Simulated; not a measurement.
# Ni4Sb2O8, PBE +U: a self-consistent calculation at fixed positions

Program: an electronic-structure code (development build), plane waves with its own PAW datasets. The cell is a known structure type with other elements put in, at an estimated volume. It was generated, and needn't be a real material.

## Input

Lengths are in Å, energies in eV and positions fractional. Keys for the starting density, mixing and convergence are left out.

```yaml
crystal:
  lattice:
    - [0.0, 4.24261645, 4.24261645]
    - [4.24261645, 0.0, 4.24261645]
    - [4.24261645, 4.24261645, 0.0]
  atoms:
    - { symbol: Ni, position: [0.625, 0.625, 0.625], spin: 2.0 }
    - { symbol: Ni, position: [0.125, 0.625, 0.625], spin: 2.0 }
    - { symbol: Ni, position: [0.625, 0.625, 0.125], spin: 2.0 }
    - { symbol: Ni, position: [0.625, 0.125, 0.625], spin: 2.0 }
    - { symbol: Sb, position: [0.0, 0.0, 0.0] }
    - { symbol: Sb, position: [0.25, 0.25, 0.25] }
    - { symbol: O, position: [0.3685, 0.3685, 0.3685] }
    - { symbol: O, position: [0.3555, 0.8815, 0.8815] }
    - { symbol: O, position: [0.3685, 0.3685, 0.8945] }
    - { symbol: O, position: [0.8815, 0.3555, 0.8815] }
    - { symbol: O, position: [0.8945, 0.3685, 0.3685] }
    - { symbol: O, position: [0.8815, 0.8815, 0.8815] }
    - { symbol: O, position: [0.3685, 0.8945, 0.3685] }
    - { symbol: O, position: [0.8815, 0.8815, 0.3555] }
kpoints:
  mp_grid: { grid: [4, 4, 4], shift: [0.0, 0.0, 0.0] }
magnetization:
  spin_polarized: true
scf:
  occupations: { method: gaussian, width: 0.025 }
hamiltonian:
  pseudopotentials: { kind: paw }
  xc: pbe
  hubbard:
    projectors: all-electron-ortho-atomic
    sites: [{ species: Ni, l: d, u: 3.76, j: 0.75 }]
basis:
  ecutwfc: 420
```

## Result

- Free energy: -40850.5491 eV per cell, -2917.8964 eV per atom (its zero depends on the PAW datasets)
- Energy extrapolated to zero smearing: -40850.5482 eV per cell
- Valence electrons: 150
- k-points at the start of the run: 36 (the crystal's symmetry wasn't imposed)
- Spin: collinear
- Total spin moment of the cell: about 6.4 μB

Electrons near each atom are the smooth valence density's integral over a sphere (radii in Å: Ni 1.38, Sb 1.40, O 0.95). The spheres may overlap, only waves up to 11 Å⁻¹ are summed, and the values aren't ionic charges. The spin moments are the program's own, from other spheres that don't overlap.

| Atom | Electrons | Spin moment, μB |
|---|---|---|
| Ni 1 | 17.27 | 1.45 |
| Ni 2 | 17.27 | 1.45 |
| Ni 3 | 17.27 | 1.45 |
| Ni 4 | 17.27 | 1.45 |
| Sb 5 | 15.52 | 0.00 |
| Sb 6 | 15.52 | 0.00 |
| O 7 | 5.86 | 0.07 |
| O 8 | 5.86 | 0.07 |
| O 9 | 5.86 | 0.07 |
| O 10 | 5.86 | 0.07 |
| O 11 | 5.86 | 0.07 |
| O 12 | 5.86 | 0.07 |
| O 13 | 5.86 | 0.07 |
| O 14 | 5.86 | 0.07 |

Long-wave Fourier components of the smooth valence density, as its integral over the cell times exp(-iG·r), in electrons:

| h k l | d, Å | Re | Im |
|---|---|---|---|
| 1 1 1 | 4.899 | -8.90 | -8.90 |
| 0 0 1 | 4.899 | -8.90 | 8.90 |
| 0 1 0 | 4.899 | -8.90 | 8.90 |
| 1 0 0 | 4.899 | -8.90 | 8.90 |
| 1 2 1 | 3.000 | 17.6 | 0.00 |
| 2 1 1 | 3.000 | 17.6 | 0.00 |
| 0 1 -1 | 3.000 | 17.6 | 0.00 |
| 1 0 -1 | 3.000 | 17.6 | 0.00 |
| 1 1 2 | 3.000 | 17.6 | 0.00 |
| 1 -1 0 | 3.000 | 17.6 | 0.00 |
| 0 1 2 | 2.558 | 25.8 | 25.8 |
| 0 2 1 | 2.558 | 25.8 | 25.8 |
| 1 0 2 | 2.558 | 25.8 | 25.8 |
| 1 2 0 | 2.558 | 25.8 | 25.8 |

This state isn't known to be the ground state.
